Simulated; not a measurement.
# O4F4H4I4, r2SCAN: a self-consistent calculation at fixed positions

Program: an electronic-structure code (development build), plane waves with its own PAW datasets. The cell is a known structure type with other elements put in, then strained and with its atoms displaced. It was generated, and needn't be a real material.

## Input

Lengths are in Å, energies in eV and positions fractional. Keys for the starting density, mixing and convergence are left out.

```yaml
crystal:
  lattice:
    - [5.527961, -0.048366, -0.012079]
    - [-0.057693, 6.395421, 0.026565]
    - [-0.016689, 0.03077, 7.567847]
  atoms:
    - { symbol: O, position: [0.541236, 0.093988, 0.137265] }
    - { symbol: O, position: [0.970912, 0.914663, 0.630715] }
    - { symbol: O, position: [0.057555, 0.404221, 0.868073] }
    - { symbol: O, position: [0.450342, 0.59799, 0.356835] }
    - { symbol: F, position: [0.401223, 0.093519, 0.621053] }
    - { symbol: F, position: [0.06074, 0.894748, 0.115254] }
    - { symbol: F, position: [0.892502, 0.404665, 0.375583] }
    - { symbol: F, position: [0.597933, 0.602401, 0.862553] }
    - { symbol: H, position: [0.354406, 0.0262, 0.118097] }
    - { symbol: H, position: [0.151276, 0.987221, 0.610979] }
    - { symbol: H, position: [0.870162, 0.483994, 0.875122] }
    - { symbol: H, position: [0.643302, 0.498394, 0.362346] }
    - { symbol: I, position: [0.220378, 0.505936, 0.635995] }
    - { symbol: I, position: [0.245166, 0.498947, 0.130831] }
    - { symbol: I, position: [0.750792, 0.015831, 0.377196] }
    - { symbol: I, position: [0.735123, 0.024875, 0.878622] }
kpoints:
  mp_grid: { grid: [3, 3, 3], shift: [0.5, 0.0, 0.0] }
magnetization:
  spin_polarized: false
scf:
  occupations: { method: methfessel_paxton, width: 0.0136 }
  lower_state_search: "off"
hamiltonian:
  pseudopotentials: { kind: paw }
  xc: r2scan
basis:
  ecutwfc: 500
```

## Result

- Free energy: -35672.8862 eV per cell, -2229.5554 eV per atom (its zero depends on the PAW datasets)
- Energy extrapolated to zero smearing: -35672.8862 eV per cell
- Valence electrons: 124
- k-points at the start of the run: 14
- Spin: not polarised

Electrons near each atom are the smooth valence density's integral over a sphere (radii in Å: O 0.95, F 0.96, H 0.66, I 1.40). The spheres may overlap, only waves up to 11 Å⁻¹ are summed, and the values aren't ionic charges.

| Atom | Electrons |
|---|---|
| O 1 | 5.64 |
| O 2 | 5.60 |
| O 3 | 5.66 |
| O 4 | 5.56 |
| F 5 | 6.63 |
| F 6 | 6.59 |
| F 7 | 6.63 |
| F 8 | 6.60 |
| H 9 | 0.70 |
| H 10 | 0.77 |
| H 11 | 0.65 |
| H 12 | 0.58 |
| I 13 | 14.84 |
| I 14 | 14.85 |
| I 15 | 14.76 |
| I 16 | 14.73 |

Long-wave Fourier components of the smooth valence density, as its integral over the cell times exp(-iG·r), in electrons:

| h k l | d, Å | Re | Im |
|---|---|---|---|
| 0 0 1 | 7.568 | 0.35 | 0.34 |
| 0 1 0 | 6.394 | -0.03 | -2.91 |
| 1 0 0 | 5.527 | 2.27 | 0.50 |
| 0 1 1 | 4.904 | -0.62 | 1.72 |
| 0 1 -1 | 4.865 | -0.56 | 1.82 |
| 1 0 -1 | 4.473 | -3.04 | -1.92 |
| 1 0 1 | 4.454 | 0.32 | 2.08 |
| 1 -1 0 | 4.219 | -6.19 | 40.5 |
| 1 1 0 | 4.145 | 0.00 | 41.4 |
| 0 0 2 | 3.784 | -4.08 | -0.04 |
| 1 -1 -1 | 3.699 | 1.07 | -3.21 |
| 1 -1 1 | 3.671 | 1.72 | 5.99 |
| 1 1 1 | 3.639 | 1.52 | -5.98 |
| 1 1 -1 | 3.632 | -1.66 | 11.0 |

This state isn't known to be the ground state.
